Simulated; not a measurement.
# Al2HgSe4, r2SCAN: a self-consistent calculation at fixed positions

Program: an electronic-structure code (development build), plane waves with its own PAW datasets. The cell is a crystal's, with a point defect. It was generated, and needn't be a real material.

## Input

Lengths are in Å, energies in eV and positions fractional. Keys for the starting density, mixing and convergence are left out.

```yaml
crystal:
  lattice:
    - [0.017157, 5.687821, 0.032119]
    - [5.710847, 0.017157, 0.017759]
    - [2.847294, 2.822272, -5.31931]
  atoms:
    - { symbol: Al, position: [0.728823, 0.273181, 0.484401] }
    - { symbol: Hg, position: [0.986592, 0.953788, 0.045146] }
    - { symbol: Se, position: [0.399532, 0.397393, 0.758752] }
    - { symbol: Se, position: [0.577345, 0.096578, 0.26057] }
    - { symbol: Al, position: [0.858121, 0.862357, 0.701638] }
    - { symbol: Se, position: [0.095528, 0.560989, 0.295312] }
    - { symbol: Se, position: [0.524798, 0.509083, 0.984954] }
kpoints:
  mp_grid: { grid: [4, 4, 4], shift: [0.0, 0.0, 0.5] }
magnetization:
  spin_polarized: false
scf:
  occupations: { method: fermi_dirac, width: 0.0144 }
  lower_state_search: "off"
hamiltonian:
  pseudopotentials: { kind: paw }
  xc: r2scan
total_charge: -1
basis:
  ecutwfc: 500
```

## Result

- Free energy: -36810.5648 eV per cell, -5258.6521 eV per atom (its zero depends on the PAW datasets)
- Energy extrapolated to zero smearing: -36810.5630 eV per cell
- Valence electrons: 91
- k-points at the start of the run: 32
- Spin: not polarised

Electrons near each atom are the smooth valence density's integral over a sphere (radii in Å: Al 1.40, Hg 1.40, Se 1.40). The spheres may overlap, only waves up to 11 Å⁻¹ are summed, and the values aren't ionic charges.

| Atom | Electrons |
|---|---|
| Al 1 | 2.52 |
| Hg 2 | 18.79 |
| Se 3 | 15.31 |
| Se 4 | 15.20 |
| Al 5 | 2.20 |
| Se 6 | 15.42 |
| Se 7 | 15.47 |

Long-wave Fourier components of the smooth valence density, as its integral over the cell times exp(-iG·r), in electrons:

| h k l | d, Å | Re | Im |
|---|---|---|---|
| 0 0 1 | 5.344 | 23.7 | -15.2 |
| 0 1 0 | 5.050 | -9.20 | -5.69 |
| 1 0 0 | 5.045 | -7.82 | -2.98 |
| 0 1 1 | 5.024 | 9.16 | -9.38 |
| 1 0 1 | 4.997 | 5.53 | -11.9 |
| 1 1 1 | 4.042 | 37.5 | 12.5 |
| 1 -1 0 | 4.018 | 15.0 | -3.42 |
| 1 1 0 | 3.243 | 15.6 | 33.6 |
| 1 -1 -1 | 3.217 | 28.2 | -35.8 |
| 1 -1 1 | 3.206 | 28.9 | 27.1 |
| 1 1 2 | 3.205 | 24.9 | -35.7 |
| 1 0 -1 | 3.035 | -6.37 | 15.3 |
| 0 1 -1 | 3.031 | -2.29 | 15.4 |
| 0 1 2 | 3.014 | 8.84 | -1.79 |

This state isn't known to be the ground state.
